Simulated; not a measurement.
# Y2O4Cu2, PBE: a self-consistent calculation at fixed positions

Program: an electronic-structure code (development build), plane waves with its own PAW datasets. The cell is strained, with displaced atoms. It was generated, and needn't be a real material.

## Input

Lengths are in Å, energies in eV and positions fractional. Keys for the starting density, mixing and convergence are left out.

```yaml
crystal:
  lattice:
    - [1.825584, 3.146399, -0.026059]
    - [-1.771541, 3.115198, 0.055162]
    - [-0.261724, 0.054143, 11.313068]
  atoms:
    - { symbol: "Y", position: [0.010799, 0.984355, 0.015245] }
    - { symbol: "Y", position: [0.035738, 0.970195, 0.512528] }
    - { symbol: O, position: [0.43174, 0.270738, 0.090996] }
    - { symbol: O, position: [0.602385, 0.645764, 0.605314] }
    - { symbol: O, position: [0.332191, 0.360835, 0.416204] }
    - { symbol: O, position: [0.695479, 0.647366, 0.902637] }
    - { symbol: Cu, position: [0.296359, 0.396727, 0.258324] }
    - { symbol: Cu, position: [0.672937, 0.625631, 0.767918] }
kpoints:
  mp_grid: { grid: [6, 6, 2], shift: [0.5, 0.5, 0.5] }
magnetization:
  spin_polarized: true
scf:
  occupations: { method: fermi_dirac, width: 0.1105 }
hamiltonian:
  pseudopotentials: { kind: paw }
  xc: pbe
basis:
  ecutwfc: 420
```

## Result

- Free energy: -23224.4494 eV per cell, -2903.0562 eV per atom (its zero depends on the PAW datasets)
- Energy extrapolated to zero smearing: -23224.4489 eV per cell
- Valence electrons: 84
- k-points at the start of the run: 36
- Spin: collinear, with every site's spin moment under 0.01 μB

Electrons near each atom are the smooth valence density's integral over a sphere (radii in Å: Y 1.40, O 0.95, Cu 1.40). The spheres may overlap, only waves up to 11 Å⁻¹ are summed, and the values aren't ionic charges.

| Atom | Electrons |
|---|---|
| Y 1 | 9.02 |
| Y 2 | 9.03 |
| O 3 | 5.74 |
| O 4 | 5.75 |
| O 5 | 5.72 |
| O 6 | 5.94 |
| Cu 7 | 18.86 |
| Cu 8 | 20.08 |

Long-wave Fourier components of the smooth valence density, as the integral over the cell of the density times exp(-iG·r), in electrons:

| h k l | d, Å | Re | Im |
|---|---|---|---|
| 0 0 1 | 11.304 | 1.14 | 0.65 |
| 0 0 2 | 5.652 | -9.21 | 2.43 |
| 0 0 3 | 3.768 | -2.85 | -0.17 |
| 1 0 0 | 3.141 | -12.2 | -1.50 |
| 1 1 0 | 3.130 | -4.11 | 0.00 |
| 0 1 0 | 3.093 | -20.5 | 2.32 |
| 1 0 -1 | 3.054 | 33.6 | 8.63 |
| 1 1 1 | 3.025 | 34.8 | -0.66 |
| 0 1 1 | 3.018 | -26.0 | 0.31 |
| 1 1 -1 | 3.009 | -38.9 | -2.21 |
| 1 0 1 | 2.999 | -34.0 | 3.76 |
| 0 1 -1 | 2.950 | 28.7 | 0.65 |
| 0 0 4 | 2.826 | 23.8 | -11.4 |
| 1 0 -2 | 2.787 | 17.0 | -0.88 |

This state isn't known to be the ground state.
